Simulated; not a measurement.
# Os2Zn6, a composed functional: a self-consistent calculation at fixed positions

Program: an electronic-structure code (development build), plane waves with its own PAW datasets. The cell is a known structure type with other elements put in, then strained and with its atoms displaced. It was generated, and needn't be a real material.

## Input

Lengths are in Å, energies in eV and positions fractional. Keys for the starting density, mixing and convergence are left out.

```yaml
crystal:
  lattice:
    - [0.000324, 3.767568, 0.013044]
    - [3.747531, 0.000324, 0.010888]
    - [1.851466, 1.857036, -7.729839]
  atoms:
    - { symbol: Os, position: [0.123326, 0.106266, 0.783831] }
    - { symbol: Os, position: [0.833619, 0.887929, 0.254005] }
    - { symbol: Zn, position: [0.506489, 0.044527, 0.002746] }
    - { symbol: Zn, position: [0.967198, 0.480247, 0.990626] }
    - { symbol: Zn, position: [0.714211, 0.25882, 0.50462] }
    - { symbol: Zn, position: [0.21584, 0.757055, 0.484259] }
    - { symbol: Zn, position: [0.611903, 0.606678, 0.74007] }
    - { symbol: Zn, position: [0.387917, 0.383489, 0.261547] }
kpoints:
  mp_grid: { grid: [5, 5, 3], shift: [0.5, 0.0, 0.0] }
magnetization:
  spin_polarized: false
scf:
  occupations: { method: fermi_dirac, width: 0.1481 }
  lower_state_search: "off"
hamiltonian:
  pseudopotentials: { kind: paw }
  xc:
    exchange: { pbe: { weight: 1.0, kappa: 1.112, mu: 0.1053 } }
    correlation: { pbe: { weight: 1.0, beta: 0.05 } }
basis:
  ecutwfc: 420
```

## Result

- Free energy: -42070.2853 eV per cell, -5258.7857 eV per atom (its zero depends on the PAW datasets)
- Energy extrapolated to zero smearing: -42070.1564 eV per cell
- Valence electrons: 104
- k-points at the start of the run: 38
- Spin: not polarised

Electrons near each atom are the smooth valence density's integral over a sphere (radii in Å: Os 1.40, Zn 1.40). The spheres may overlap, only waves up to 11 Å⁻¹ are summed, and the values aren't ionic charges.

| Atom | Electrons |
|---|---|
| Os 1 | 14.90 |
| Os 2 | 14.92 |
| Zn 3 | 11.80 |
| Zn 4 | 11.81 |
| Zn 5 | 11.60 |
| Zn 6 | 11.65 |
| Zn 7 | 11.63 |
| Zn 8 | 11.72 |

Long-wave Fourier components of the smooth valence density, as its integral over the cell times exp(-iG·r), in electrons:

| h k l | d, Å | Re | Im |
|---|---|---|---|
| 0 0 1 | 7.742 | 1.21 | -0.63 |
| 0 0 2 | 3.871 | -2.64 | 7.59 |
| 1 0 0 | 3.667 | -1.26 | 4.08 |
| 1 0 1 | 3.655 | 5.97 | 3.05 |
| 0 1 0 | 3.647 | 2.24 | -3.86 |
| 0 1 1 | 3.638 | 5.24 | -6.26 |
| 1 0 -1 | 3.053 | -0.17 | -1.70 |
| 0 1 -1 | 3.041 | 0.32 | -3.67 |
| 1 0 2 | 3.033 | 7.59 | 4.68 |
| 0 1 2 | 3.024 | 0.37 | -1.80 |
| 1 1 1 | 2.657 | 0.93 | -2.64 |
| 1 -1 0 | 2.657 | 0.37 | -5.35 |
| 0 0 3 | 2.580 | -0.66 | 0.84 |
| 1 1 0 | 2.520 | 2.66 | 2.50 |

This state isn't known to be the ground state.
